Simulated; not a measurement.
# TeK2Cl6, PBE0: a self-consistent calculation at fixed positions

Program: an electronic-structure code (development build), plane waves with its own PAW datasets. The cell is strained, with displaced atoms. It was generated, and needn't be a real material.

## Input

Lengths are in Å, energies in eV and positions fractional. Keys for the starting density, mixing and convergence are left out.

```yaml
crystal:
  lattice:
    - [0.018104, 7.077525, -0.028305]
    - [7.159328, 0.018104, -0.106966]
    - [3.664353, 3.567829, -5.071793]
  atoms:
    - { symbol: Te, position: [0.993359, 0.989404, 0.007577] }
    - { symbol: K, position: [0.271243, 0.778145, 0.520098] }
    - { symbol: K, position: [0.771204, 0.249517, 0.514505] }
    - { symbol: Cl, position: [0.257548, 0.229113, 0.499421] }
    - { symbol: Cl, position: [0.745507, 0.715211, 0.508519] }
    - { symbol: Cl, position: [0.25065, 0.273553, 0.000183] }
    - { symbol: Cl, position: [0.251019, 0.715622, 0.017035] }
    - { symbol: Cl, position: [0.745515, 0.780339, 0.001468] }
    - { symbol: Cl, position: [0.763286, 0.230336, 0.0096] }
kpoints:
  mp_grid: { grid: [2, 2, 2], shift: [0, 0, 0] }
magnetization:
  spin_polarized: false
scf:
  occupations: { method: fermi_dirac }
hamiltonian:
  pseudopotentials: { kind: paw }
  xc: pbe0
basis:
  ecutwfc: 420
```

## Result

The hybrid ran on the mesh above. Its free energy and density were then corrected to a 3×3×4 mesh, by adding the change that a PBE run showed between the two meshes.

- Free energy: -16554.0754 eV per cell, -1839.3417 eV per atom (its zero depends on the PAW datasets)
- Valence electrons: 76
- k-points at the start of the run: 8
- Spin: not polarised

Electrons near each atom are the smooth valence density's integral over a sphere (radii in Å: Te 1.40, K 1.40, Cl 1.28). The spheres may overlap, only waves up to 11 Å⁻¹ are summed, and the values aren't ionic charges.

| Atom | Electrons |
|---|---|
| Te 1 | 13.92 |
| K 2 | 7.79 |
| K 3 | 7.79 |
| Cl 4 | 6.22 |
| Cl 5 | 6.23 |
| Cl 6 | 6.21 |
| Cl 7 | 6.21 |
| Cl 8 | 6.28 |
| Cl 9 | 6.27 |

Long-wave Fourier components of the smooth valence density, as its integral over the cell times exp(-iG·r), in electrons:

| h k l | d, Å | Re | Im |
|---|---|---|---|
| 0 1 1 | 5.905 | 11.9 | 0.51 |
| 1 0 1 | 5.799 | 13.6 | -0.39 |
| 1 0 0 | 5.756 | 13.0 | 0.26 |
| 0 1 0 | 5.740 | 13.7 | 0.51 |
| 1 1 1 | 5.045 | 10.5 | 9.09 |
| 1 -1 0 | 5.020 | 9.67 | 2.66 |
| 0 0 1 | 5.002 | 9.73 | 0.20 |
| 1 1 2 | 3.601 | 12.2 | -4.69 |
| 0 2 1 | 3.578 | 12.9 | 1.21 |
| 1 -1 -1 | 3.571 | 13.1 | 5.07 |
| 2 0 1 | 3.539 | 12.5 | -2.94 |
| 1 -1 1 | 3.516 | 13.3 | 3.28 |
| 1 1 0 | 3.505 | 12.9 | -0.40 |
| 1 2 2 | 3.075 | 10.9 | -0.09 |

This state isn't known to be the ground state.
